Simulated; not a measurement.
# Be2S8Sc4, PBE: a self-consistent calculation at fixed positions

Program: an electronic-structure code (development build), plane waves with its own PAW datasets. The cell is a known structure type with other elements put in, then strained and with its atoms displaced. It was generated, and needn't be a real material.

## Input

Lengths are in Å, energies in eV and positions fractional. Keys for the starting density, mixing and convergence are left out.

```yaml
crystal:
  lattice:
    - [-0.046104, 4.920278, 5.183727]
    - [5.052925, -0.123179, 5.260803]
    - [4.991348, 4.935777, -0.061602]
  atoms:
    - { symbol: Be, position: [0.131094, 0.128165, 0.127863] }
    - { symbol: Be, position: [0.896796, 0.863712, 0.877013] }
    - { symbol: S, position: [0.250355, 0.263932, 0.254847] }
    - { symbol: S, position: [0.264517, 0.748242, 0.741691] }
    - { symbol: S, position: [0.24765, 0.253017, 0.735146] }
    - { symbol: S, position: [0.745048, 0.262778, 0.747914] }
    - { symbol: S, position: [0.733085, 0.260231, 0.250678] }
    - { symbol: S, position: [0.745552, 0.749467, 0.745435] }
    - { symbol: S, position: [0.254485, 0.737762, 0.252925] }
    - { symbol: S, position: [0.744259, 0.73358, 0.272544] }
    - { symbol: Sc, position: [0.502714, 0.48041, 0.507196] }
    - { symbol: Sc, position: [0.003819, 0.495194, 0.508544] }
    - { symbol: Sc, position: [0.501592, 0.503542, 0.010251] }
    - { symbol: Sc, position: [0.500478, 0.998994, 0.509449] }
kpoints:
  mp_grid: { grid: [3, 3, 3], shift: [0.0, 0.0, 0.5] }
magnetization:
  spin_polarized: false
scf:
  occupations: { method: fermi_dirac }
  lower_state_search: "off"
hamiltonian:
  pseudopotentials: { kind: paw }
  xc: pbe
basis:
  ecutwfc: 420
```

## Result

- Free energy: -15966.2676 eV per cell, -1140.4477 eV per atom (its zero depends on the PAW datasets)
- Energy extrapolated to zero smearing: -15966.2668 eV per cell
- Valence electrons: 96
- k-points at the start of the run: 14
- Spin: not polarised

Electrons near each atom are the smooth valence density's integral over a sphere (radii in Å: Be 1.31, S 1.32, Sc 1.40). The spheres may overlap, only waves up to 11 Å⁻¹ are summed, and the values aren't ionic charges.

| Atom | Electrons |
|---|---|
| Be 1 | 1.59 |
| Be 2 | 1.63 |
| S 3 | 5.49 |
| S 4 | 5.48 |
| S 5 | 5.54 |
| S 6 | 5.46 |
| S 7 | 5.52 |
| S 8 | 5.50 |
| S 9 | 5.47 |
| S 10 | 5.44 |
| Sc 11 | 9.83 |
| Sc 12 | 9.86 |
| Sc 13 | 9.84 |
| Sc 14 | 9.78 |

Long-wave Fourier components of the smooth valence density, as its integral over the cell times exp(-iG·r), in electrons:

| h k l | d, Å | Re | Im |
|---|---|---|---|
| 0 1 0 | 5.981 | -18.7 | -1.04 |
| 0 0 1 | 5.883 | -18.3 | 0.83 |
| 1 0 0 | 5.864 | -17.8 | -0.10 |
| 1 1 1 | 5.790 | 18.3 | -2.16 |
| 1 1 0 | 5.252 | -0.01 | 0.03 |
| 0 1 1 | 5.044 | -0.05 | 2.25 |
| 1 0 1 | 4.987 | 0.02 | 0.44 |
| 0 1 -1 | 3.666 | 1.33 | -0.02 |
| 1 2 1 | 3.643 | -1.45 | 1.08 |
| 1 0 -1 | 3.633 | 1.35 | -0.24 |
| 1 -1 0 | 3.585 | 1.25 | -0.64 |
| 2 1 1 | 3.568 | -1.22 | 0.75 |
| 1 1 2 | 3.509 | -1.32 | 0.40 |
| 1 2 0 | 3.173 | -13.0 | -0.89 |

This state isn't known to be the ground state.
